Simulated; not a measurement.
# CsP3Zn4, PBE +U: a self-consistent calculation at fixed positions

Program: an electronic-structure code (development build), plane waves with its own PAW datasets. The cell is strained, with displaced atoms. It was generated, and needn't be a real material.

## Input

Lengths are in Å, energies in eV and positions fractional. Keys for the starting density, mixing and convergence are left out.

```yaml
crystal:
  lattice:
    - [3.931297, -0.009805, -0.049979]
    - [-0.009805, 3.933114, 0.081461]
    - [-0.126408, 0.206032, 10.071094]
  atoms:
    - { symbol: Cs, position: [0.025265, 0.980241, 0.49538] }
    - { symbol: P, position: [0.468475, 0.484457, 0.291938] }
    - { symbol: P, position: [0.521876, 0.501248, 0.728544] }
    - { symbol: P, position: [0.971865, 0.005058, 0.99351] }
    - { symbol: Zn, position: [0.979011, 0.533225, 0.137618] }
    - { symbol: Zn, position: [0.522562, 0.019134, 0.150184] }
    - { symbol: Zn, position: [0.975686, 0.510608, 0.834858] }
    - { symbol: Zn, position: [0.488956, 0.017871, 0.844392] }
kpoints:
  mp_grid: { grid: [5, 5, 2], shift: [0.0, 0.0, 0.0] }
magnetization:
  spin_polarized: false
scf:
  occupations: { method: cold, width: 0.0313 }
  lower_state_search: "off"
hamiltonian:
  pseudopotentials: { kind: paw }
  xc: pbe
  hubbard:
    projectors: all-electron-ortho-atomic
    sites: [{ species: Zn, l: d, u_eff: 8.89 }]
total_charge: 2
basis:
  ecutwfc: 420
```

## Result

- Free energy: -21230.8231 eV per cell, -2653.8529 eV per atom (its zero depends on the PAW datasets)
- Energy extrapolated to zero smearing: -21230.8230 eV per cell
- Valence electrons: 70
- k-points at the start of the run: 26
- Spin: not polarised

Electrons near each atom are the smooth valence density's integral over a sphere (radii in Å: Cs 1.40, P 1.39, Zn 1.40). The spheres may overlap, only waves up to 11 Å⁻¹ are summed, and the values aren't ionic charges.

| Atom | Electrons |
|---|---|
| Cs 1 | 6.61 |
| P 2 | 4.22 |
| P 3 | 4.70 |
| P 4 | 4.61 |
| Zn 5 | 11.34 |
| Zn 6 | 11.32 |
| Zn 7 | 11.60 |
| Zn 8 | 11.52 |

Eigenvalues of the Hubbard occupation matrices (for one spin):

- Zn 5 3d: 0.99 1.00 1.00 1.00 1.00
- Zn 6 3d: 0.99 1.00 1.00 1.00 1.00
- Zn 7 3d: 0.99 1.00 1.00 1.00 1.00
- Zn 8 3d: 0.99 0.99 1.00 1.00 1.00

Long-wave Fourier components of the smooth valence density, as its integral over the cell times exp(-iG·r), in electrons:

| h k l | d, Å | Re | Im |
|---|---|---|---|
| 0 0 1 | 10.062 | 21.2 | 1.45 |
| 0 0 2 | 5.031 | -10.8 | 0.03 |
| 0 1 0 | 3.931 | 1.87 | 0.64 |
| 1 0 0 | 3.930 | 1.71 | 3.01 |
| 0 1 1 | 3.713 | -0.11 | -1.26 |
| 1 0 -1 | 3.692 | -1.13 | 2.64 |
| 1 0 1 | 3.630 | -0.24 | 3.59 |
| 0 1 -1 | 3.611 | -1.41 | 0.82 |
| 0 0 3 | 3.354 | -32.8 | -5.83 |
| 0 1 2 | 3.161 | 9.71 | 1.15 |
| 1 0 -2 | 3.136 | 7.08 | -0.12 |
| 1 0 2 | 3.060 | 10.4 | -2.00 |
| 0 1 -2 | 3.038 | 6.48 | 0.10 |
| 1 -1 0 | 2.785 | -24.7 | -6.20 |

This state isn't known to be the ground state.
